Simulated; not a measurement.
# Rb2H, a composed functional: a self-consistent calculation at fixed positions

Program: an electronic-structure code (development build), plane waves with its own PAW datasets. The cell is a crystal's, with a point defect. It was generated, and needn't be a real material.

## Input

Lengths are in Å, energies in eV and positions fractional. Keys for the starting density, mixing and convergence are left out.

```yaml
crystal:
  lattice:
    - [-5.795702, 2.962299, 2.950241]
    - [2.90106, 0.01115, 2.94551]
    - [2.89286, 2.932969, 0.01935]
  atoms:
    - { symbol: Rb, position: [0.939281, 0.052892, 0.963965] }
    - { symbol: Rb, position: [0.455536, 0.419006, 0.463372] }
    - { symbol: H, position: [0.727057, 0.252752, 0.244823] }
kpoints:
  mp_grid: { grid: [3, 5, 5], shift: [0.0, 0.5, 0.0] }
magnetization:
  spin_polarized: false
scf:
  occupations: { method: cold, width: 0.0135 }
  lower_state_search: "off"
hamiltonian:
  pseudopotentials: { kind: paw }
  xc: { exchange: { pbe: 0.74, slater: 0.26 }, correlation: pbe }
basis:
  ecutwfc: 420
```

## Result

- Free energy: -6477.9440 eV per cell, -2159.3147 eV per atom (its zero depends on the PAW datasets)
- Energy extrapolated to zero smearing: -6477.9441 eV per cell
- Valence electrons: 19
- k-points at the start of the run: 38
- Spin: not polarised

Electrons near each atom are the smooth valence density's integral over a sphere (radii in Å: Rb 1.40, H 0.66). The spheres may overlap, only waves up to 11 Å⁻¹ are summed, and the values aren't ionic charges.

| Atom | Electrons |
|---|---|
| Rb 1 | 7.47 |
| Rb 2 | 7.46 |
| H 3 | 0.60 |

Long-wave Fourier components of the smooth valence density, as its integral over the cell times exp(-iG·r), in electrons:

| h k l | d, Å | Re | Im |
|---|---|---|---|
| 1 0 0 | 6.781 | -0.38 | 1.72 |
| 0 1 0 | 3.536 | 0.36 | -5.00 |
| 0 0 1 | 3.525 | 0.06 | -0.96 |
| 1 -1 -1 | 3.506 | 0.08 | 3.55 |
| 2 0 0 | 3.390 | 6.57 | 5.56 |
| 0 1 1 | 3.389 | 7.37 | 2.69 |
| 1 -1 0 | 3.372 | 7.28 | 1.87 |
| 1 0 -1 | 3.360 | 8.48 | 0.86 |
| 1 1 0 | 2.942 | 7.79 | 3.19 |
| 1 0 1 | 2.937 | 7.71 | 4.44 |
| 2 -1 -1 | 2.897 | 7.30 | 2.55 |
| 1 1 1 | 2.709 | 1.68 | -2.78 |
| 2 -1 0 | 2.679 | -1.70 | 2.32 |
| 2 0 -1 | 2.671 | -0.13 | 0.00 |

This state isn't known to be the ground state.
